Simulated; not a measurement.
# Gd2As2, PBE: a self-consistent calculation at fixed positions

Program: an electronic-structure code (development build), plane waves with its own PAW datasets. The cell is a known structure type with other elements put in, at an estimated volume. It was generated, and needn't be a real material.

## Input

Lengths are in Å, energies in eV and positions fractional. Keys for the starting density, mixing and convergence are left out.

```yaml
crystal:
  lattice:
    - [5.94725684, 2.97362842, 2.97362842]
    - [2.97362842, 5.94725684, 2.97362842]
    - [2.97362842, 2.97362842, 5.94725684]
  atoms:
    - { symbol: Gd, position: [0.0, 0.0, 0.0], spin: 7.0 }
    - { symbol: Gd, position: [0.5, 0.5, 0.5], spin: 7.0 }
    - { symbol: As, position: [0.25, 0.25, 0.25] }
    - { symbol: As, position: [0.75, 0.75, 0.75] }
kpoints:
  mp_grid: { grid: [5, 5, 5], shift: [0.5, 0.5, 0.5] }
magnetization:
  spin_polarized: true
scf:
  occupations: { method: fermi_dirac, width: 0.0461 }
hamiltonian:
  pseudopotentials: { kind: paw }
  xc: pbe
basis:
  ecutwfc: 420
```

## Result

- Free energy: -28382.8503 eV per cell, -7095.7126 eV per atom (its zero depends on the PAW datasets)
- Energy extrapolated to zero smearing: -28382.8487 eV per cell
- Valence electrons: 66
- k-points at the start of the run: 19
- Spin: collinear
- Total spin moment of the cell: about 14.0 μB

Electrons near each atom are the smooth valence density's integral over a sphere (radii in Å: Gd 1.40, As 1.40). The spheres may overlap, only waves up to 11 Å⁻¹ are summed, and the values aren't ionic charges. The spin moments are the program's own, from other spheres that don't overlap.

| Atom | Electrons | Spin moment, μB |
|---|---|---|
| Gd 1 | 15.65 | 6.95 |
| Gd 2 | 15.65 | 6.95 |
| As 3 | 14.22 | -0.06 |
| As 4 | 14.22 | -0.06 |

Long-wave Fourier components of the smooth valence density, as its integral over the cell times exp(-iG·r), in electrons:

| h k l | d, Å | Re | Im |
|---|---|---|---|
| 2 2 2 | 3.434 | 1.05 | 0.00 |
| 0 1 1 | 3.434 | 1.05 | 0.00 |
| 1 0 1 | 3.434 | 1.05 | 0.00 |
| 1 1 0 | 3.434 | 1.05 | 0.00 |
| 2 1 1 | 2.974 | 40.7 | 0.00 |
| 1 1 2 | 2.974 | 40.7 | 0.00 |
| 1 2 1 | 2.974 | 40.7 | 0.00 |
| 3 2 3 | 2.103 | 29.0 | 0.00 |
| 3 3 2 | 2.103 | 29.0 | 0.00 |
| 1 0 -1 | 2.103 | 29.0 | 0.00 |
| 1 -1 0 | 2.103 | 29.0 | 0.00 |
| 0 1 -1 | 2.103 | 29.0 | 0.00 |
| 2 3 3 | 2.103 | 29.0 | 0.00 |
| 3 1 2 | 1.793 | -1.69 | 0.00 |

This state isn't known to be the ground state.
